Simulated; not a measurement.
# Sc2Fe2SO5, BLYP: a self-consistent calculation at fixed positions

Program: an electronic-structure code (development build), plane waves with its own PAW datasets. The cell is a crystal's, with a point defect. It was generated, and needn't be a real material.

## Input

Lengths are in Å, energies in eV and positions fractional. Keys for the starting density, mixing and convergence are left out.

```yaml
crystal:
  lattice:
    - [2.694752, 4.64448, 0.080089]
    - [-2.997597, 4.819328, 0.026772]
    - [0.148608, -3.099449, 4.667975]
  atoms:
    - { symbol: Sc, position: [0.204792, 0.210755, 0.61735] }
    - { symbol: Sc, position: [0.682415, 0.722557, 0.130979] }
    - { symbol: Fe, position: [0.008049, 0.003037, 0.987742] }
    - { symbol: Fe, position: [0.479976, 0.489278, 0.477738] }
    - { symbol: S, position: [0.111969, 0.392012, 0.312833] }
    - { symbol: O, position: [0.797424, 0.125336, 0.319204] }
    - { symbol: O, position: [0.379233, 0.793587, 0.299969] }
    - { symbol: O, position: [0.269844, 0.912711, 0.802134] }
    - { symbol: O, position: [0.922892, 0.610019, 0.830406] }
    - { symbol: O, position: [0.618022, 0.287127, 0.791904] }
kpoints:
  mp_grid: { grid: [4, 4, 4], shift: [0.0, 0.0, 0.0] }
magnetization:
  spin_polarized: false
scf:
  occupations: { method: fermi_dirac }
  lower_state_search: "off"
hamiltonian:
  pseudopotentials: { kind: paw }
  xc: blyp
basis:
  ecutwfc: 420
```

## Result

- Free energy: -17018.5095 eV per cell, -1701.8509 eV per atom (its zero depends on the PAW datasets)
- Energy extrapolated to zero smearing: -17018.3314 eV per cell
- Valence electrons: 90
- k-points at the start of the run: 36
- Spin: not polarised

Electrons near each atom are the smooth valence density's integral over a sphere (radii in Å: Sc 1.40, Fe 1.40, S 1.32, O 0.95). The spheres may overlap, only waves up to 11 Å⁻¹ are summed, and the values aren't ionic charges.

| Atom | Electrons |
|---|---|
| Sc 1 | 10.01 |
| Sc 2 | 9.74 |
| Fe 3 | 15.85 |
| Fe 4 | 15.80 |
| S 5 | 6.02 |
| O 6 | 5.60 |
| O 7 | 5.64 |
| O 8 | 5.63 |
| O 9 | 5.58 |
| O 10 | 5.58 |

Long-wave Fourier components of the smooth valence density, as its integral over the cell times exp(-iG·r), in electrons:

| h k l | d, Å | Re | Im |
|---|---|---|---|
| 0 1 0 | 4.714 | 1.66 | -1.46 |
| 0 0 1 | 4.702 | -0.29 | -0.33 |
| 1 0 0 | 4.533 | 0.08 | -3.31 |
| 1 1 -1 | 4.448 | 0.64 | -1.75 |
| 0 1 -1 | 4.096 | 12.8 | 10.8 |
| 1 1 0 | 3.969 | 17.0 | -9.34 |
| 1 0 -1 | 3.882 | 14.1 | 5.68 |
| 0 1 1 | 2.877 | 26.0 | 12.3 |
| 1 0 1 | 2.870 | 26.1 | 14.4 |
| 1 -1 0 | 2.841 | 21.1 | -0.64 |
| 1 2 -1 | 2.831 | 22.5 | -2.15 |
| 1 1 -2 | 2.794 | 21.9 | -12.8 |
| 2 1 -1 | 2.684 | 22.0 | 3.00 |
| 0 2 -1 | 2.469 | 2.07 | -2.80 |

This state isn't known to be the ground state.
